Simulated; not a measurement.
# Ce2Ni4, PBE with spin-orbit coupling: a self-consistent calculation at fixed positions

Program: an electronic-structure code (development build), plane waves with its own PAW datasets. The cell matches entry 1540987 of the Crystallography Open Database, at 1.039 times its volume per atom.

## Input

Lengths are in Å, energies in eV and positions fractional. Keys for the starting density, mixing and convergence are left out.

```yaml
crystal:
  lattice:
    - [0.0, 3.67098406, 3.67098406]
    - [3.67098406, 0.0, 3.67098406]
    - [3.67098406, 3.67098406, 0.0]
  atoms:
    - { symbol: Ce, position: [0.0, 0.0, 0.0], spin: 1, spin_axis: [0.70711, 0.70711, 0.0] }
    - { symbol: Ce, position: [0.25, 0.25, 0.25], spin: 1, spin_axis: [0.70711, 0.70711, 0.0] }
    - { symbol: Ni, position: [0.625, 0.625, 0.625], spin: 2, spin_axis: [0.70711, 0.70711, 0.0] }
    - { symbol: Ni, position: [0.125, 0.625, 0.625], spin: 2, spin_axis: [0.70711, 0.70711, 0.0] }
    - { symbol: Ni, position: [0.625, 0.625, 0.125], spin: 2, spin_axis: [0.70711, 0.70711, 0.0] }
    - { symbol: Ni, position: [0.625, 0.125, 0.625], spin: 2, spin_axis: [0.70711, 0.70711, 0.0] }
kpoints:
  mp_grid: { grid: [4, 4, 4], shift: [0.0, 0.0, 0.0] }
magnetization:
  noncollinear: true
  spin_orbit: true
scf:
  occupations: { method: fermi_dirac, width: 0.125 }
hamiltonian:
  pseudopotentials: { kind: paw_fr }
  xc: pbe
basis:
  ecutwfc: 420
```

## Result

- Free energy: -36525.5651 eV per cell, -6087.5942 eV per atom (its zero depends on the PAW datasets)
- Energy extrapolated to zero smearing: -36525.2576 eV per cell
- Valence electrons: 96
- k-points at the start of the run: 18
- Spin: spinor wavefunctions, with every site's spin moment under 0.01 μB

Electrons near each atom are the smooth valence density's integral over a sphere (radii in Å: Ce 1.40, Ni 1.38). The spheres may overlap, only waves up to 11 Å⁻¹ are summed, and the values aren't ionic charges.

| Atom | Electrons |
|---|---|
| Ce 1 | 9.53 |
| Ce 2 | 9.53 |
| Ni 3 | 17.65 |
| Ni 4 | 17.65 |
| Ni 5 | 17.65 |
| Ni 6 | 17.65 |

Long-wave Fourier components of the smooth valence density, as its integral over the cell times exp(-iG·r), in electrons:

| h k l | d, Å | Re | Im |
|---|---|---|---|
| 0 0 1 | 4.239 | -14.8 | 14.8 |
| 0 1 0 | 4.239 | -14.8 | 14.8 |
| 1 0 0 | 4.239 | -14.8 | 14.8 |
| 1 1 1 | 4.239 | -14.8 | -14.8 |
| 0 1 -1 | 2.596 | 6.79 | 0.00 |
| 1 0 -1 | 2.596 | 6.79 | 0.00 |
| 1 1 2 | 2.596 | 6.79 | 0.00 |
| 1 2 1 | 2.596 | 6.79 | 0.00 |
| 1 -1 0 | 2.596 | 6.79 | 0.00 |
| 2 1 1 | 2.596 | 6.79 | 0.00 |
| 0 1 2 | 2.214 | 18.2 | 18.2 |
| 0 2 1 | 2.214 | 18.2 | 18.2 |
| 1 0 2 | 2.214 | 18.2 | 18.2 |
| 1 1 -1 | 2.214 | 18.2 | -18.2 |

This state isn't known to be the ground state. An open f shell has many self-consistent states, and a run often ends in a higher one.
